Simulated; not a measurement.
# Na4O8Ga4, r2SCAN: a self-consistent calculation at fixed positions

Program: an electronic-structure code (development build), plane waves with its own PAW datasets. The cell is disordered. It was generated, and needn't be a real material.

## Input

Lengths are in Å, energies in eV and positions fractional. Keys for the starting density, mixing and convergence are left out.

```yaml
crystal:
  lattice:
    - [5.413106, 0.556747, 0.025923]
    - [0.764891, 5.925974, 1.729394]
    - [-0.695893, -1.201556, 7.119429]
  atoms:
    - { symbol: Na, position: [0.282476, 0.634286, 0.309079] }
    - { symbol: Na, position: [0.612751, 0.710885, 0.973036] }
    - { symbol: Na, position: [0.392547, 0.281029, 0.039967] }
    - { symbol: Na, position: [0.716121, 0.14482, 0.720839] }
    - { symbol: O, position: [0.929298, 0.452588, 0.785129] }
    - { symbol: O, position: [0.569833, 0.884977, 0.289055] }
    - { symbol: O, position: [0.295274, 0.308099, 0.532034] }
    - { symbol: O, position: [0.882903, 0.914746, 0.478577] }
    - { symbol: O, position: [0.567939, 0.234708, 0.378654] }
    - { symbol: O, position: [0.934201, 0.284899, 0.005791] }
    - { symbol: O, position: [0.40829, 0.017996, 0.482485] }
    - { symbol: O, position: [0.864036, 0.623156, 0.515882] }
    - { symbol: Ga, position: [0.87708, 0.99824, 0.174412] }
    - { symbol: Ga, position: [0.910618, 0.358382, 0.332449] }
    - { symbol: Ga, position: [0.205635, 0.664526, 0.689577] }
    - { symbol: Ga, position: [0.237384, 0.056416, 0.742923] }
kpoints:
  mp_grid: { grid: [4, 3, 3], shift: [0.5, 0.5, 0.5] }
magnetization:
  spin_polarized: false
scf:
  occupations: { method: fermi_dirac }
  lower_state_search: "off"
hamiltonian:
  pseudopotentials: { kind: paw }
  xc: r2scan
basis:
  ecutwfc: 500
```

## Result

- Free energy: -25643.3946 eV per cell, -1602.7122 eV per atom (its zero depends on the PAW datasets)
- Energy extrapolated to zero smearing: -25643.3146 eV per cell
- Valence electrons: 136
- k-points at the start of the run: 18
- Spin: not polarised

Electrons near each atom are the smooth valence density's integral over a sphere (radii in Å: Na 1.40, O 0.95, Ga 1.40). The spheres may overlap, only waves up to 11 Å⁻¹ are summed, and the values aren't ionic charges.

| Atom | Electrons |
|---|---|
| Na 1 | 8.29 |
| Na 2 | 8.27 |
| Na 3 | 8.29 |
| Na 4 | 8.34 |
| O 5 | 5.39 |
| O 6 | 5.43 |
| O 7 | 5.48 |
| O 8 | 5.40 |
| O 9 | 5.41 |
| O 10 | 5.47 |
| O 11 | 5.37 |
| O 12 | 5.40 |
| Ga 13 | 11.92 |
| Ga 14 | 11.72 |
| Ga 15 | 11.82 |
| Ga 16 | 11.92 |

Long-wave Fourier components of the smooth valence density, as the integral over the cell of the density times exp(-iG·r), in electrons:

| h k l | d, Å | Re | Im |
|---|---|---|---|
| 0 0 1 | 7.149 | -14.9 | -2.00 |
| 0 1 0 | 6.014 | 7.91 | -11.4 |
| 1 0 0 | 5.259 | 7.55 | 0.77 |
| 0 1 1 | 4.932 | -1.88 | -4.18 |
| 1 0 -1 | 4.538 | -21.6 | 5.57 |
| 1 1 0 | 4.519 | -3.53 | 3.90 |
| 0 1 -1 | 4.331 | 1.89 | -2.88 |
| 1 0 1 | 3.988 | 13.9 | 8.65 |
| 1 1 -1 | 3.850 | -2.36 | -6.87 |
| 1 1 1 | 3.791 | 9.62 | -14.0 |
| 0 0 2 | 3.575 | -11.8 | 2.31 |
| 1 -1 0 | 3.566 | -12.9 | 8.65 |
| 1 -1 -1 | 3.431 | -1.06 | 15.8 |
| 0 1 2 | 3.267 | -4.99 | -14.0 |

This state isn't known to be the ground state.
